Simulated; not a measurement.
# NiCr, PBE: a self-consistent calculation at fixed positions

Program: an electronic-structure code (development build), plane waves with its own PAW datasets. The cell is a known structure type with other elements put in, at an estimated volume, with no exact symmetry. It was generated, and needn't be a real material.

## Input

Lengths are in Å, energies in eV and positions fractional. Keys for the starting density, mixing and convergence are left out.

```yaml
crystal:
  lattice:
    - [3.55772202, 1.95442747, 1.90931815]
    - [1.74298683, 3.883208, 1.80679674]
    - [1.7461671, 2.0574417, 3.63704321]
  atoms:
    - { symbol: Ni, position: [0.022790202, 0.992207595, 0.97340931], spin: 1.25, spin_axis: [0.84898, -0.42088, -0.31951] }
    - { symbol: Cr, position: [0.53411638, 0.494868939, 0.482760695], spin: 1.88, spin_axis: [0.09547, 0.71687, -0.69064] }
kpoints:
  mp_grid: { grid: [8, 8, 8], shift: [0.0, 0.0, 0.0] }
magnetization:
  noncollinear: true
  spin_orbit: false
scf:
  occupations: { method: fermi_dirac, width: 0.04 }
hamiltonian:
  pseudopotentials: { kind: paw }
  xc: pbe
basis:
  ecutwfc: 420
```

## Result

The moments were held by a constraint that the input above leaves out: spin_locking {"lock_directions": true}.

- Free energy: -9217.0091 eV per cell, -4608.5046 eV per atom (its zero depends on the PAW datasets)
- Energy extrapolated to zero smearing: -9216.9992 eV per cell
- Valence electrons: 32
- k-points at the start of the run: 260
- Spin: spinor wavefunctions, with every site's spin moment under 0.01 μB

Electrons near each atom are the smooth valence density's integral over a sphere (radii in Å: Ni 1.38, Cr 1.40). The spheres may overlap, only waves up to 11 Å⁻¹ are summed, and the values aren't ionic charges.

| Atom | Electrons |
|---|---|
| Ni 1 | 17.80 |
| Cr 2 | 13.62 |

Long-wave Fourier components of the smooth valence density, as its integral over the cell times exp(-iG·r), in electrons:

| h k l | d, Å | Re | Im |
|---|---|---|---|
| 1 1 1 | 4.290 | 4.21 | 1.97 |
| 0 1 0 | 2.277 | 4.07 | 0.33 |
| 1 0 0 | 2.178 | 4.09 | -0.06 |
| 2 2 2 | 2.145 | 17.9 | 0.56 |
| 0 0 1 | 2.141 | 3.92 | 1.09 |
| 1 0 1 | 2.133 | 17.9 | -0.48 |
| 0 1 1 | 2.130 | 17.6 | 3.32 |
| 1 1 0 | 2.059 | 17.2 | -2.22 |
| 1 2 1 | 1.909 | 16.1 | 0.96 |
| 1 1 2 | 1.799 | 15.0 | 2.46 |
| 2 1 1 | 1.796 | 15.0 | -2.30 |
| 1 2 2 | 1.718 | 3.24 | 2.23 |
| 2 1 2 | 1.677 | 3.58 | 1.81 |
| 2 2 1 | 1.661 | 3.73 | 1.14 |
